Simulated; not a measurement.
# Nb2K2F8, a composed functional: a self-consistent calculation at fixed positions

Program: an electronic-structure code (development build), plane waves with its own PAW datasets. The cell is a known structure type with other elements put in, at an estimated volume. It was generated, and needn't be a real material.

## Input

Lengths are in Å, energies in eV and positions fractional. Keys for the starting density, mixing and convergence are left out.

```yaml
crystal:
  lattice:
    - [0.0, 5.812294, 0.0]
    - [5.812294, 0.0, 0.0]
    - [2.906147, 2.906147, -5.264929]
  atoms:
    - { symbol: Nb, position: [0.5, 0.0, 0.0] }
    - { symbol: Nb, position: [0.0, 0.5, 0.0] }
    - { symbol: K, position: [0.75, 0.75, 0.5] }
    - { symbol: K, position: [0.25, 0.25, 0.5] }
    - { symbol: F, position: [0.53397, 0.03397, 0.24222] }
    - { symbol: F, position: [0.03397, 0.22381, 0.24222] }
    - { symbol: F, position: [0.22381, 0.72381, 0.24222] }
    - { symbol: F, position: [0.72381, 0.53397, 0.24222] }
    - { symbol: F, position: [0.96603, 0.77619, 0.75778] }
    - { symbol: F, position: [0.46603, 0.96603, 0.75778] }
    - { symbol: F, position: [0.27619, 0.46603, 0.75778] }
    - { symbol: F, position: [0.77619, 0.27619, 0.75778] }
kpoints:
  mp_grid: { grid: [4, 4, 4], shift: [0.0, 0.0, 0.0] }
magnetization:
  spin_polarized: false
scf:
  occupations: { method: fermi_dirac }
  lower_state_search: "off"
hamiltonian:
  pseudopotentials: { kind: paw }
  xc:
    exchange: { pbe: { weight: 1.0, kappa: 0.976, mu: 0.2298 } }
    correlation: pbe
basis:
  ecutwfc: 420
```

## Result

- Free energy: -18692.4600 eV per cell, -1557.7050 eV per atom (its zero depends on the PAW datasets)
- Energy extrapolated to zero smearing: -18692.4243 eV per cell
- Valence electrons: 100
- k-points at the start of the run: 13
- Spin: not polarised

Electrons near each atom are the smooth valence density's integral over a sphere (radii in Å: Nb 1.40, K 1.40, F 0.96). The spheres may overlap, only waves up to 11 Å⁻¹ are summed, and the values aren't ionic charges.

| Atom | Electrons |
|---|---|
| Nb 1 | 12.92 |
| Nb 2 | 12.92 |
| K 3 | 7.92 |
| K 4 | 7.92 |
| F 5 | 6.83 |
| F 6 | 6.83 |
| F 7 | 6.83 |
| F 8 | 6.83 |
| F 9 | 6.83 |
| F 10 | 6.83 |
| F 11 | 6.83 |
| F 12 | 6.83 |

Long-wave Fourier components of the smooth valence density, as its integral over the cell times exp(-iG·r), in electrons:

| h k l | d, Å | Re | Im |
|---|---|---|---|
| 0 0 1 | 5.265 | 8.51 | 0.00 |
| 1 1 1 | 4.110 | -20.3 | 0.00 |
| 1 -1 0 | 4.110 | -20.3 | 0.00 |
| 1 1 0 | 3.240 | -26.1 | 0.00 |
| 1 -1 1 | 3.240 | -26.1 | 0.00 |
| 1 -1 -1 | 3.240 | -26.1 | 0.00 |
| 1 1 2 | 3.240 | -26.1 | 0.00 |
| 0 2 1 | 2.906 | 6.73 | 0.00 |
| 2 0 1 | 2.906 | 6.73 | 0.00 |
| 0 0 2 | 2.632 | -19.5 | 0.00 |
| 0 2 0 | 2.544 | 1.63 | 0.00 |
| 0 2 2 | 2.544 | 1.63 | 0.00 |
| 2 0 0 | 2.544 | 1.63 | 0.00 |
| 2 0 2 | 2.544 | 1.63 | 0.00 |

This state isn't known to be the ground state.
